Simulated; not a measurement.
# Li3AlB4, PBE: a self-consistent calculation at fixed positions

Program: an electronic-structure code (development build), plane waves with its own PAW datasets. The cell is a known structure type with other elements put in, then strained and with its atoms displaced. It was generated, and needn't be a real material.

## Input

Lengths are in Å, energies in eV and positions fractional. Keys for the starting density, mixing and convergence are left out.

```yaml
crystal:
  lattice:
    - [2.963382, 0.001036, 0.007049]
    - [0.001043, 2.977436, 0.012808]
    - [0.019209, 0.034641, 7.978283]
  atoms:
    - { symbol: Li, position: [0.505864, 0.018182, 0.998883] }
    - { symbol: Li, position: [0.991067, 0.014246, 0.301965] }
    - { symbol: Li, position: [0.988614, 0.014996, 0.709661] }
    - { symbol: Al, position: [0.50473, 0.487699, 0.503014] }
    - { symbol: B, position: [0.994958, 0.518147, 0.113206] }
    - { symbol: B, position: [0.986517, 0.4794, 0.888891] }
    - { symbol: B, position: [0.501979, 0.491383, 0.215978] }
    - { symbol: B, position: [0.498857, 0.502191, 0.780366] }
kpoints:
  mp_grid: { grid: [6, 6, 3], shift: [0.0, 0.0, 0.0] }
magnetization:
  spin_polarized: false
scf:
  occupations: { method: cold, width: 0.0191 }
  lower_state_search: "off"
hamiltonian:
  pseudopotentials: { kind: paw }
  xc: pbe
basis:
  ecutwfc: 420
```

## Result

- Free energy: -1774.3187 eV per cell, -221.7898 eV per atom (its zero depends on the PAW datasets)
- Energy extrapolated to zero smearing: -1774.3187 eV per cell
- Valence electrons: 24
- k-points at the start of the run: 56
- Spin: not polarised

Electrons near each atom are the smooth valence density's integral over a sphere (radii in Å: Li 1.40, Al 1.40, B 1.15). The spheres may overlap, only waves up to 11 Å⁻¹ are summed, and the values aren't ionic charges.

| Atom | Electrons |
|---|---|
| Li 1 | 3.76 |
| Li 2 | 3.74 |
| Li 3 | 3.86 |
| Al 4 | 2.25 |
| B 5 | 3.26 |
| B 6 | 3.23 |
| B 7 | 3.12 |
| B 8 | 3.12 |

Long-wave Fourier components of the smooth valence density, as its integral over the cell times exp(-iG·r), in electrons:

| h k l | d, Å | Re | Im |
|---|---|---|---|
| 0 0 1 | 7.978 | 4.01 | 0.11 |
| 0 0 2 | 3.989 | -3.40 | 0.17 |
| 0 1 0 | 2.977 | -0.52 | -0.72 |
| 1 0 0 | 2.963 | 1.38 | 0.52 |
| 0 1 1 | 2.797 | -1.20 | -0.07 |
| 1 0 1 | 2.782 | -1.20 | 0.10 |
| 0 1 -1 | 2.782 | -1.46 | -0.17 |
| 1 0 -1 | 2.774 | -1.11 | 0.12 |
| 0 0 3 | 2.659 | 1.79 | -0.28 |
| 0 1 2 | 2.396 | 0.45 | 0.39 |
| 1 0 2 | 2.384 | -2.72 | 0.11 |
| 0 1 -2 | 2.376 | 0.00 | -0.19 |
| 1 0 -2 | 2.373 | -2.64 | -0.33 |
| 1 1 0 | 2.101 | 1.46 | 0.06 |

This state isn't known to be the ground state.
